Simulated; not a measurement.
# Sc4Al4Ag, revPBE: a self-consistent calculation at fixed positions

Program: an electronic-structure code (development build), plane waves with its own PAW datasets. The system is an isolated atom, molecule or cluster in a periodic box.

## Input

Lengths are in Å, energies in eV and positions fractional. Keys for the starting density, mixing and convergence are left out.

```yaml
crystal:
  lattice:
    - [10.189253, 0.0, 0.0]
    - [0.0, 10.189253, 0.0]
    - [0.0, 0.0, 10.189253]
  atoms:
    - { symbol: Sc, position: [0.656383149, 0.343616851, 0.343616851] }
    - { symbol: Sc, position: [0.343616851, 0.656383149, 0.343616851] }
    - { symbol: Sc, position: [0.343616851, 0.343616851, 0.656383149] }
    - { symbol: Al, position: [0.343616851, 0.343616851, 0.343616851] }
    - { symbol: Ag, position: [0.5, 0.5, 0.5] }
    - { symbol: Sc, position: [0.656383149, 0.656383149, 0.656383149] }
    - { symbol: Al, position: [0.656383149, 0.656383149, 0.343616851] }
    - { symbol: Al, position: [0.656383149, 0.343616851, 0.656383149] }
    - { symbol: Al, position: [0.343616851, 0.656383149, 0.656383149] }
  symmetry: { detect: false, time_reversal: true }
kpoints:
  mp_grid: { grid: [1, 1, 1], shift: [0.0, 0.0, 0.0] }
magnetization:
  spin_polarized: false
scf:
  occupations: { method: fermi_dirac }
  lower_state_search: "off"
hamiltonian:
  pseudopotentials: { kind: paw }
  xc: revpbe
basis:
  ecutwfc: 420
```

## Result

- Free energy: -18296.1956 eV per cell, -2032.9106 eV per atom (its zero depends on the PAW datasets)
- Energy extrapolated to zero smearing: -18295.7045 eV per cell
- Valence electrons: 75
- k-points at the start of the run: 1
- Spin: not polarised

Electrons near each atom are the smooth valence density's integral over a sphere (radii in Å: Sc 1.40, Al 1.40, Ag 1.40). The spheres may overlap, only waves up to 11 Å⁻¹ are summed, and the values aren't ionic charges.

| Atom | Electrons |
|---|---|
| Sc 1 | 9.31 |
| Sc 2 | 9.31 |
| Sc 3 | 9.31 |
| Al 4 | 1.71 |
| Ag 5 | 18.30 |
| Sc 6 | 9.31 |
| Al 7 | 1.71 |
| Al 8 | 1.71 |
| Al 9 | 1.71 |

Long-wave Fourier components of the smooth valence density, as its integral over the cell times exp(-iG·r), in electrons:

| h k l | d, Å | Re | Im |
|---|---|---|---|
| 0 0 1 | 10.189 | -47.2 | 0.00 |
| 0 1 0 | 10.189 | -47.2 | 0.00 |
| 1 0 0 | 10.189 | -47.2 | 0.00 |
| 0 1 1 | 7.205 | 32.4 | 0.00 |
| 0 1 -1 | 7.205 | 32.4 | 0.00 |
| 1 0 1 | 7.205 | 32.4 | 0.00 |
| 1 0 -1 | 7.205 | 32.4 | 0.00 |
| 1 1 0 | 7.205 | 32.4 | 0.00 |
| 1 -1 0 | 7.205 | 32.4 | 0.00 |
| 1 1 1 | 5.883 | -24.5 | -15.4 |
| 1 1 -1 | 5.883 | -24.5 | 15.4 |
| 1 -1 1 | 5.883 | -24.5 | 15.4 |
| 1 -1 -1 | 5.883 | -24.5 | -15.4 |
| 0 0 2 | 5.095 | 1.46 | 0.00 |

This state isn't known to be the ground state.
